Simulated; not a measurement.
# Li4Se8Ga4, a composed functional: a self-consistent calculation at fixed positions

Program: an electronic-structure code (development build), plane waves with its own PAW datasets. The cell is strained, with displaced atoms. It was generated, and needn't be a real material.

## Input

Lengths are in Å, energies in eV and positions fractional. Keys for the starting density, mixing and convergence are left out.

```yaml
crystal:
  lattice:
    - [6.780073, 0.142745, -0.002502]
    - [0.1721, 7.888813, 0.02042]
    - [-0.002393, 0.0162, 6.409534]
  atoms:
    - { symbol: Li, position: [0.400364, 0.847383, 0.126156] }
    - { symbol: Li, position: [0.577346, 0.118948, 0.630996] }
    - { symbol: Li, position: [0.080533, 0.385375, 0.578019] }
    - { symbol: Li, position: [0.90579, 0.648213, 0.086476] }
    - { symbol: Se, position: [0.920678, 0.65887, 0.533713] }
    - { symbol: Se, position: [0.080163, 0.342379, 0.009381] }
    - { symbol: Se, position: [0.615228, 0.135339, 0.001333] }
    - { symbol: Se, position: [0.418224, 0.847962, 0.492621] }
    - { symbol: Se, position: [0.070388, 0.866407, 0.985852] }
    - { symbol: Se, position: [0.915165, 0.135224, 0.502262] }
    - { symbol: Se, position: [0.420441, 0.383521, 0.502278] }
    - { symbol: Se, position: [0.575639, 0.614261, 0.990561] }
    - { symbol: Ga, position: [0.053377, 0.870765, 0.593568] }
    - { symbol: Ga, position: [0.923812, 0.111806, 0.142334] }
    - { symbol: Ga, position: [0.409449, 0.386947, 0.120729] }
    - { symbol: Ga, position: [0.563967, 0.612858, 0.630484] }
kpoints:
  mp_grid: { grid: [3, 3, 3], shift: [0.5, 0.0, 0.0] }
magnetization:
  spin_polarized: false
scf:
  occupations: { method: fermi_dirac, width: 0.0123 }
  lower_state_search: "off"
hamiltonian:
  pseudopotentials: { kind: paw }
  xc: { exchange: rpw86, correlation: lyp }
basis:
  ecutwfc: 420
```

## Result

- Free energy: -60110.2150 eV per cell, -3756.8884 eV per atom (its zero depends on the PAW datasets)
- Energy extrapolated to zero smearing: -60110.2150 eV per cell
- Valence electrons: 192
- k-points at the start of the run: 14
- Spin: not polarised

Electrons near each atom are the smooth valence density's integral over a sphere (radii in Å: Li 1.40, Se 1.40, Ga 1.40). The spheres may overlap, only waves up to 11 Å⁻¹ are summed, and the values aren't ionic charges.

| Atom | Electrons |
|---|---|
| Li 1 | 3.06 |
| Li 2 | 2.98 |
| Li 3 | 3.03 |
| Li 4 | 3.06 |
| Se 5 | 15.53 |
| Se 6 | 15.17 |
| Se 7 | 15.21 |
| Se 8 | 15.24 |
| Se 9 | 15.24 |
| Se 10 | 15.25 |
| Se 11 | 15.25 |
| Se 12 | 15.28 |
| Ga 13 | 12.70 |
| Ga 14 | 12.47 |
| Ga 15 | 12.22 |
| Ga 16 | 12.46 |

Long-wave Fourier components of the smooth valence density, as the integral over the cell of the density times exp(-iG·r), in electrons:

| h k l | d, Å | Re | Im |
|---|---|---|---|
| 0 1 0 | 7.883 | -1.17 | 2.48 |
| 1 0 0 | 6.775 | 2.80 | 2.97 |
| 0 0 1 | 6.410 | -1.56 | 1.78 |
| 1 1 0 | 5.251 | 33.5 | 5.01 |
| 1 -1 0 | 5.033 | 29.7 | 6.58 |
| 0 1 1 | 4.986 | -20.1 | -25.3 |
| 0 1 -1 | 4.961 | 19.3 | -17.5 |
| 1 0 -1 | 4.658 | 3.50 | 2.40 |
| 1 0 1 | 4.654 | -3.71 | 1.92 |
| 1 1 1 | 4.067 | 4.19 | 2.64 |
| 1 1 -1 | 4.056 | -5.31 | 6.69 |
| 1 -1 -1 | 3.966 | -12.5 | 6.16 |
| 1 -1 1 | 3.951 | 12.8 | 7.92 |
| 0 2 0 | 3.942 | -12.8 | -0.39 |

This state isn't known to be the ground state.
